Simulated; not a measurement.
# Cu10Tb2, PBE: a self-consistent calculation at fixed positions

Program: an electronic-structure code (development build), plane waves with its own PAW datasets. The cell is a slab in vacuum. It was generated, and needn't be a real material.

## Input

Lengths are in Å, energies in eV and positions fractional. Keys for the starting density, mixing and convergence are left out.

```yaml
crystal:
  lattice:
    - [5.050178, 0.0, 0.0]
    - [0.06807, 4.081093, 0.0]
    - [0.0, 0.0, 19.366024]
  atoms:
    - { symbol: Cu, position: [0.682814, 0.447911, 0.154466] }
    - { symbol: Cu, position: [0.095605, 0.481239, 0.370774] }
    - { symbol: Cu, position: [0.147518, 0.480621, 0.155734] }
    - { symbol: Cu, position: [0.674785, 0.526449, 0.384072] }
    - { symbol: Cu, position: [0.405429, 0.530236, 0.041682] }
    - { symbol: Cu, position: [0.892295, 0.477619, 0.25572] }
    - { symbol: Tb, position: [0.870178, 0.956431, 0.043428] }
    - { symbol: Tb, position: [0.424751, 0.012741, 0.251496] }
    - { symbol: Cu, position: [0.450528, 0.933367, 0.124143] }
    - { symbol: Cu, position: [0.006826, 0.996189, 0.337582] }
    - { symbol: Cu, position: [0.975554, 0.948971, 0.186772] }
    - { symbol: Cu, position: [0.361873, 0.916141, 0.429713] }
kpoints:
  mp_grid: { grid: [4, 5, 1], shift: [0.0, 0.0, 0.0] }
magnetization:
  spin_polarized: false
scf:
  occupations: { method: fermi_dirac }
  lower_state_search: "off"
hamiltonian:
  pseudopotentials: { kind: paw }
  xc: pbe
basis:
  ecutwfc: 420
```

## Result

- Free energy: -86124.7377 eV per cell, -7177.0615 eV per atom (its zero depends on the PAW datasets)
- Energy extrapolated to zero smearing: -86123.8161 eV per cell
- Valence electrons: 228
- k-points at the start of the run: 11
- Spin: not polarised

Electrons near each atom are the smooth valence density's integral over a sphere (radii in Å: Cu 1.40, Tb 1.40). The spheres may overlap, only waves up to 11 Å⁻¹ are summed, and the values aren't ionic charges.

| Atom | Electrons |
|---|---|
| Cu 1 | 18.93 |
| Cu 2 | 18.95 |
| Cu 3 | 18.96 |
| Cu 4 | 18.47 |
| Cu 5 | 18.41 |
| Cu 6 | 18.86 |
| Tb 7 | 16.85 |
| Tb 8 | 16.98 |
| Cu 9 | 18.89 |
| Cu 10 | 18.84 |
| Cu 11 | 19.02 |
| Cu 12 | 18.22 |

Long-wave Fourier components of the smooth valence density, as its integral over the cell times exp(-iG·r), in electrons:

| h k l | d, Å | Re | Im |
|---|---|---|---|
| 0 0 1 | 19.366 | 23.3 | -160 |
| 0 0 2 | 9.683 | -26.9 | -15.4 |
| 0 0 3 | 6.455 | -0.21 | -49.2 |
| 1 0 0 | 5.050 | 12.2 | -3.65 |
| 1 0 1 | 4.886 | -8.75 | -13.6 |
| 1 0 -1 | 4.886 | -11.6 | 27.5 |
| 0 0 4 | 4.841 | -41.4 | 13.6 |
| 1 0 2 | 4.477 | -28.3 | 5.71 |
| 1 0 -2 | 4.477 | -36.4 | -26.8 |
| 0 1 0 | 4.081 | -7.66 | 17.4 |
| 0 1 1 | 3.993 | 4.79 | 7.51 |
| 0 1 -1 | 3.993 | -7.36 | -5.36 |
| 1 0 3 | 3.977 | 2.71 | 29.7 |
| 1 0 -3 | 3.977 | 27.8 | -20.9 |

This state isn't known to be the ground state.
